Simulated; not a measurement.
# B4I2Bi2Ba2, PBE: a self-consistent calculation at fixed positions

Program: an electronic-structure code (development build), plane waves with its own PAW datasets. The cell is a known structure type with other elements put in, then strained and with its atoms displaced. It was generated, and needn't be a real material.

## Input

Lengths are in Å, energies in eV and positions fractional. Keys for the starting density, mixing and convergence are left out.

```yaml
crystal:
  lattice:
    - [5.99173, 0.059544, -0.045555]
    - [2.926852, -6.861222, 0.097549]
    - [0.043838, 0.099904, -5.876315]
  atoms:
    - { symbol: B, position: [0.247314, 0.006497, 0.005906] }
    - { symbol: B, position: [0.764043, 0.997035, 0.50194] }
    - { symbol: B, position: [0.745237, 0.987219, 0.003384] }
    - { symbol: B, position: [0.258926, 0.008985, 0.495599] }
    - { symbol: I, position: [0.759005, 0.508969, 0.754925] }
    - { symbol: I, position: [0.249449, 0.482999, 0.237777] }
    - { symbol: Bi, position: [0.07668, 0.847153, 0.742891] }
    - { symbol: Bi, position: [0.941107, 0.128872, 0.247736] }
    - { symbol: Ba, position: [0.405237, 0.201655, 0.745706] }
    - { symbol: Ba, position: [0.615005, 0.792169, 0.2296] }
kpoints:
  mp_grid: { grid: [3, 3, 3], shift: [0.0, 0.0, 0.5] }
magnetization:
  spin_polarized: false
scf:
  occupations: { method: cold, width: 0.0124 }
  lower_state_search: "off"
hamiltonian:
  pseudopotentials: { kind: paw }
  xc: pbe
basis:
  ecutwfc: 420
```

## Result

- Free energy: -52331.2428 eV per cell, -5233.1243 eV per atom (its zero depends on the PAW datasets)
- Energy extrapolated to zero smearing: -52331.2425 eV per cell
- Valence electrons: 96
- k-points at the start of the run: 14
- Spin: not polarised

Electrons near each atom are the smooth valence density's integral over a sphere (radii in Å: B 1.15, I 1.40, Bi 1.40, Ba 1.40). The spheres may overlap, only waves up to 11 Å⁻¹ are summed, and the values aren't ionic charges.

| Atom | Electrons |
|---|---|
| B 1 | 2.65 |
| B 2 | 2.66 |
| B 3 | 2.66 |
| B 4 | 2.60 |
| I 5 | 15.13 |
| I 6 | 15.12 |
| Bi 7 | 13.01 |
| Bi 8 | 13.15 |
| Ba 9 | 7.61 |
| Ba 10 | 7.62 |

Long-wave Fourier components of the smooth valence density, as its integral over the cell times exp(-iG·r), in electrons:

| h k l | d, Å | Re | Im |
|---|---|---|---|
| 0 1 0 | 6.887 | 0.85 | 0.56 |
| 0 0 1 | 5.873 | 1.94 | -0.10 |
| 1 0 0 | 5.533 | 11.6 | -0.56 |
| 1 1 0 | 5.454 | 6.52 | 0.94 |
| 0 1 -1 | 4.546 | 6.20 | 1.75 |
| 0 1 1 | 4.395 | -9.08 | -0.83 |
| 1 0 1 | 4.083 | -11.0 | -0.04 |
| 1 1 -1 | 3.997 | -10.7 | -0.21 |
| 1 1 1 | 3.996 | 8.54 | -0.14 |
| 1 0 -1 | 3.974 | 9.56 | 0.44 |
| 1 -1 0 | 3.679 | 9.73 | -1.01 |
| 1 2 0 | 3.610 | 11.0 | 0.47 |
| 0 2 0 | 3.443 | 18.1 | 0.31 |
| 1 -1 1 | 3.170 | 44.3 | -2.31 |

This state isn't known to be the ground state.
